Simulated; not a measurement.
# GeB2O6Zn, PBE: a self-consistent calculation at fixed positions

Program: an electronic-structure code (development build), plane waves with its own PAW datasets. The cell is a known structure type with other elements put in, at an estimated volume. It was generated, and needn't be a real material.

## Input

Lengths are in Å, energies in eV and positions fractional. Keys for the starting density, mixing and convergence are left out.

```yaml
crystal:
  lattice:
    - [2.289673, 3.965828, 0.0]
    - [-2.289673, 3.965828, 0.0]
    - [-2.289673, 1.321939, 4.841702]
  atoms:
    - { symbol: Ge, position: [0.5, 0.0, 0.5] }
    - { symbol: B, position: [0.27, 0.46, 0.81] }
    - { symbol: B, position: [0.73, 0.54, 0.19] }
    - { symbol: O, position: [0.524, 0.243, 0.735] }
    - { symbol: O, position: [0.233, 0.789, 0.735] }
    - { symbol: O, position: [0.978, 0.498, 0.735] }
    - { symbol: O, position: [0.476, 0.757, 0.265] }
    - { symbol: O, position: [0.767, 0.211, 0.265] }
    - { symbol: O, position: [0.022, 0.502, 0.265] }
    - { symbol: Zn, position: [0.0, 0.0, 0.0] }
kpoints:
  mp_grid: { grid: [5, 5, 4], shift: [0.0, 0.0, 0.5] }
magnetization:
  spin_polarized: false
scf:
  occupations: { method: fermi_dirac, width: 0.0176 }
  lower_state_search: "off"
hamiltonian:
  pseudopotentials: { kind: paw }
  xc: pbe
basis:
  ecutwfc: 420
```

## Result

- Free energy: -11330.1243 eV per cell, -1133.0124 eV per atom (its zero depends on the PAW datasets)
- Energy extrapolated to zero smearing: -11330.1243 eV per cell
- Valence electrons: 68
- k-points at the start of the run: 50
- Spin: not polarised

Electrons near each atom are the smooth valence density's integral over a sphere (radii in Å: Ge 1.40, B 1.15, O 0.95, Zn 1.40). The spheres may overlap, only waves up to 11 Å⁻¹ are summed, and the values aren't ionic charges.

| Atom | Electrons |
|---|---|
| Ge 1 | 13.02 |
| B 2 | 6.35 |
| B 3 | 6.35 |
| O 4 | 5.95 |
| O 5 | 5.95 |
| O 6 | 5.95 |
| O 7 | 5.95 |
| O 8 | 5.95 |
| O 9 | 5.95 |
| Zn 10 | 11.61 |

Long-wave Fourier components of the smooth valence density, as its integral over the cell times exp(-iG·r), in electrons:

| h k l | d, Å | Re | Im |
|---|---|---|---|
| 0 0 1 | 4.842 | -3.06 | 0.00 |
| 1 1 0 | 3.826 | -0.44 | 0.00 |
| 0 1 1 | 3.826 | -0.44 | 0.00 |
| 1 0 0 | 3.826 | -0.44 | 0.00 |
| 1 0 -1 | 3.481 | 9.39 | 0.00 |
| 1 1 1 | 3.481 | 9.39 | 0.00 |
| 0 1 0 | 3.481 | 9.39 | 0.00 |
| 0 1 2 | 2.678 | 24.3 | 0.00 |
| 1 1 -1 | 2.678 | 24.3 | 0.00 |
| 1 0 1 | 2.678 | 24.3 | 0.00 |
| 0 0 2 | 2.421 | -8.11 | 0.00 |
| 1 0 -2 | 2.344 | -1.51 | 0.00 |
| 1 1 2 | 2.344 | -1.51 | 0.00 |
| 0 1 -1 | 2.344 | -1.51 | 0.00 |

This state isn't known to be the ground state.
